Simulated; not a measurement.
# Ni6Se3SPb4, PBE: a self-consistent calculation at fixed positions

Program: an electronic-structure code (development build), plane waves with its own PAW datasets. The cell is a crystal's, with a point defect. It was generated, and needn't be a real material.

## Input

Lengths are in Å, energies in eV and positions fractional. Keys for the starting density, mixing and convergence are left out.

```yaml
crystal:
  lattice:
    - [5.835172, 3.309367, -4.876123]
    - [-2.945652, 4.982607, -0.020468]
    - [2.794883, 1.553785, 4.662687]
  atoms:
    - { symbol: Ni, position: [0.242464, 0.252546, 0.772811] }
    - { symbol: Ni, position: [0.764414, 0.773703, 0.259203] }
    - { symbol: Ni, position: [0.008111, 0.994474, 0.535644] }
    - { symbol: Ni, position: [0.494973, 0.521151, 0.949593] }
    - { symbol: Ni, position: [0.260832, 0.761693, 0.778174] }
    - { symbol: Ni, position: [0.766834, 0.230812, 0.25699] }
    - { symbol: Se, position: [0.21046, 0.499477, 0.036696] }
    - { symbol: S, position: [0.72157, 0.000504, 0.566494] }
    - { symbol: Se, position: [0.301907, 0.957729, 0.437817] }
    - { symbol: Se, position: [0.780794, 0.451422, 0.93558] }
    - { symbol: Pb, position: [0.02262, 0.504448, 0.50685] }
    - { symbol: Pb, position: [0.497205, 0.030983, 0.0191] }
    - { symbol: Pb, position: [0.997269, 0.963839, 0.996291] }
    - { symbol: Pb, position: [0.504006, 0.51864, 0.49049] }
kpoints:
  mp_grid: { grid: [2, 3, 3], shift: [0.0, 0.5, 0.0] }
magnetization:
  spin_polarized: false
scf:
  occupations: { method: fermi_dirac }
  lower_state_search: "off"
hamiltonian:
  pseudopotentials: { kind: paw }
  xc: pbe
basis:
  ecutwfc: 420
```

## Result

- Free energy: -99975.3872 eV per cell, -7141.0991 eV per atom (its zero depends on the PAW datasets)
- Energy extrapolated to zero smearing: -99975.2500 eV per cell
- Valence electrons: 218
- k-points at the start of the run: 10
- Spin: not polarised

Electrons near each atom are the smooth valence density's integral over a sphere (radii in Å: Ni 1.38, Se 1.40, S 1.32, Pb 1.40). The spheres may overlap, only waves up to 11 Å⁻¹ are summed, and the values aren't ionic charges.

| Atom | Electrons |
|---|---|
| Ni 1 | 17.87 |
| Ni 2 | 17.62 |
| Ni 3 | 17.54 |
| Ni 4 | 17.65 |
| Ni 5 | 17.95 |
| Ni 6 | 17.75 |
| Se 7 | 15.47 |
| S 8 | 5.38 |
| Se 9 | 15.09 |
| Se 10 | 15.09 |
| Pb 11 | 11.96 |
| Pb 12 | 11.96 |
| Pb 13 | 12.01 |
| Pb 14 | 11.96 |

Long-wave Fourier components of the smooth valence density, as its integral over the cell times exp(-iG·r), in electrons:

| h k l | d, Å | Re | Im |
|---|---|---|---|
| 1 0 0 | 8.289 | 3.71 | -11.8 |
| 0 1 0 | 5.787 | -4.12 | 4.09 |
| 0 0 1 | 5.651 | 12.5 | 6.05 |
| 1 -1 0 | 4.774 | 14.0 | -1.27 |
| 1 0 -1 | 4.730 | -69.1 | 2.91 |
| 1 1 0 | 4.716 | 28.5 | -5.47 |
| 1 0 1 | 4.610 | 28.1 | 1.48 |
| 2 0 0 | 4.145 | -28.6 | 8.66 |
| 0 1 -1 | 4.080 | -31.8 | 4.35 |
| 0 1 1 | 4.006 | -28.1 | -16.3 |
| 1 1 -1 | 3.677 | -8.56 | 1.25 |
| 1 -1 -1 | 3.648 | -6.86 | -2.77 |
| 1 -1 1 | 3.645 | 1.82 | 14.4 |
| 1 1 1 | 3.567 | 7.83 | 18.7 |

This state isn't known to be the ground state.
